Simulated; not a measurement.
# PrNi2Si2, PBE +U: a self-consistent calculation at fixed positions

Program: an electronic-structure code (development build), plane waves with its own PAW datasets. The cell is a known structure type with other elements put in, at an estimated volume. It was generated, and needn't be a real material.

## Input

Lengths are in Å, energies in eV and positions fractional. Keys for the starting density, mixing and convergence are left out.

```yaml
crystal:
  lattice:
    - [0.0, 3.95220266, 0.0]
    - [3.95220266, 0.0, 0.0]
    - [1.97610082, 1.97610082, -5.46455028]
  atoms:
    - { symbol: Pr, position: [0.0, 0.0, 0.0] }
    - { symbol: Ni, position: [0.75, 0.25, 0.5] }
    - { symbol: Ni, position: [0.25, 0.75, 0.5] }
    - { symbol: Si, position: [0.375, 0.375, 0.25] }
    - { symbol: Si, position: [0.625, 0.625, 0.75] }
kpoints:
  mp_grid: { grid: [5, 5, 4], shift: [0.5, 0.5, 0.0] }
magnetization:
  spin_polarized: true
scf:
  occupations: { method: fermi_dirac }
hamiltonian:
  pseudopotentials: { kind: paw }
  xc: pbe
  hubbard:
    projectors: all-electron-ortho-atomic
    sites:
      - { species: Ni, l: d, u_eff: 2.9 }
      - { species: Pr, l: f, u_eff: 4.53 }
basis:
  ecutwfc: 420
```

## Result

- Free energy: -19885.7487 eV per cell, -3977.1497 eV per atom (its zero depends on the PAW datasets)
- Energy extrapolated to zero smearing: -19885.7006 eV per cell
- Valence electrons: 57
- k-points at the start of the run: 33
- Spin: collinear
- Total spin moment of the cell: about 3.0 μB

Electrons near each atom are the smooth valence density's integral over a sphere (radii in Å: Pr 1.40, Ni 1.38, Si 1.40). The spheres may overlap, only waves up to 11 Å⁻¹ are summed, and the values aren't ionic charges. The spin moments are the program's own, from other spheres that don't overlap.

| Atom | Electrons | Spin moment, μB |
|---|---|---|
| Pr 1 | 10.36 | 2.04 |
| Ni 2 | 17.75 | 0.37 |
| Ni 3 | 17.75 | 0.37 |
| Si 4 | 3.44 | 0.01 |
| Si 5 | 3.44 | 0.01 |

Long-wave Fourier components of the smooth valence density, as its integral over the cell times exp(-iG·r), in electrons:

| h k l | d, Å | Re | Im |
|---|---|---|---|
| 0 0 1 | 5.465 | -23.1 | 0.00 |
| 0 1 0 | 3.717 | 4.77 | 0.00 |
| 0 1 1 | 3.717 | 4.77 | 0.00 |
| 1 0 0 | 3.717 | 4.77 | 0.00 |
| 1 0 1 | 3.717 | 4.77 | 0.00 |
| 1 1 1 | 2.795 | -19.7 | 0.00 |
| 1 -1 0 | 2.795 | -19.7 | 0.00 |
| 0 0 2 | 2.732 | 29.1 | 0.00 |
| 0 1 2 | 2.679 | 5.66 | 0.00 |
| 1 0 2 | 2.679 | 5.66 | 0.00 |
| 0 1 -1 | 2.679 | 5.65 | 0.00 |
| 1 0 -1 | 2.679 | 5.65 | 0.00 |
| 1 1 2 | 2.488 | 28.6 | 0.00 |
| 1 -1 1 | 2.488 | 28.6 | 0.00 |

This state isn't known to be the ground state. An open f shell has many self-consistent states, and a run often ends in a higher one.
